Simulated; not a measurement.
# CrCl2, HSE06: a self-consistent calculation at fixed positions

Program: an electronic-structure code (development build), plane waves with its own PAW datasets. The cell is a known structure type with other elements put in, at an estimated volume. It was generated, and needn't be a real material.

## Input

Lengths are in Å, energies in eV and positions fractional. Keys for the starting density, mixing and convergence are left out.

```yaml
crystal:
  lattice:
    - [1.77152126, 3.06836056, 0.0]
    - [-1.77152126, 3.06836056, 0.0]
    - [0.0, 0.0, 5.44614847]
  atoms:
    - { symbol: Cr, position: [0.0, 0.0, 0.0], spin: 3.0 }
    - { symbol: Cl, position: [0.3333, 0.3334, 0.7369] }
    - { symbol: Cl, position: [0.6667, 0.6666, 0.2631] }
kpoints:
  mp_grid: { grid: [4, 4, 2], shift: [0, 0, 0] }
magnetization:
  spin_polarized: true
scf:
  occupations: { method: cold, width: 0.014 }
hamiltonian:
  pseudopotentials: { kind: paw }
  xc: hse06
basis:
  ecutwfc: 420
```

## Result

The hybrid ran on the mesh above. Its free energy and density were then corrected to a 6×6×4 mesh, by adding the change that a PBE run showed between the two meshes.

- Free energy: -5540.7734 eV per cell, -1846.9245 eV per atom (its zero depends on the PAW datasets)
- Valence electrons: 28
- k-points at the start of the run: 14
- Spin: collinear
- Total spin moment of the cell: about 4.0 μB

Electrons near each atom are the smooth valence density's integral over a sphere (radii in Å: Cr 1.40, Cl 1.28). The spheres may overlap, only waves up to 11 Å⁻¹ are summed, and the values aren't ionic charges. The spin moments are the program's own, from other spheres that don't overlap.

| Atom | Electrons | Spin moment, μB |
|---|---|---|
| Cr 1 | 13.01 | 3.52 |
| Cl 2 | 6.30 | 0.03 |
| Cl 3 | 6.30 | 0.03 |

Long-wave Fourier components of the smooth valence density, as the integral over the cell of the density times exp(-iG·r), in electrons:

| h k l | d, Å | Re | Im |
|---|---|---|---|
| 0 0 1 | 5.446 | 11.1 | 0.00 |
| 0 1 0 | 3.068 | 5.85 | 0.00 |
| 1 0 0 | 3.068 | 5.85 | 0.00 |
| 1 1 0 | 3.068 | 5.85 | 0.00 |
| 0 0 2 | 2.723 | 2.84 | 0.00 |
| 0 1 1 | 2.673 | 14.0 | 0.00 |
| 0 1 -1 | 2.673 | 3.82 | 0.00 |
| 1 0 1 | 2.673 | 13.9 | 0.00 |
| 1 0 -1 | 2.673 | 3.82 | 0.00 |
| 1 1 1 | 2.673 | 3.82 | 0.00 |
| 1 1 -1 | 2.673 | 13.9 | 0.00 |
| 0 1 2 | 2.037 | 8.12 | 0.00 |
| 0 1 -2 | 2.037 | 8.59 | 0.00 |
| 1 0 2 | 2.037 | 7.95 | 0.00 |

This state isn't known to be the ground state. The atoms' spin moments are those before the correction to the finer mesh.
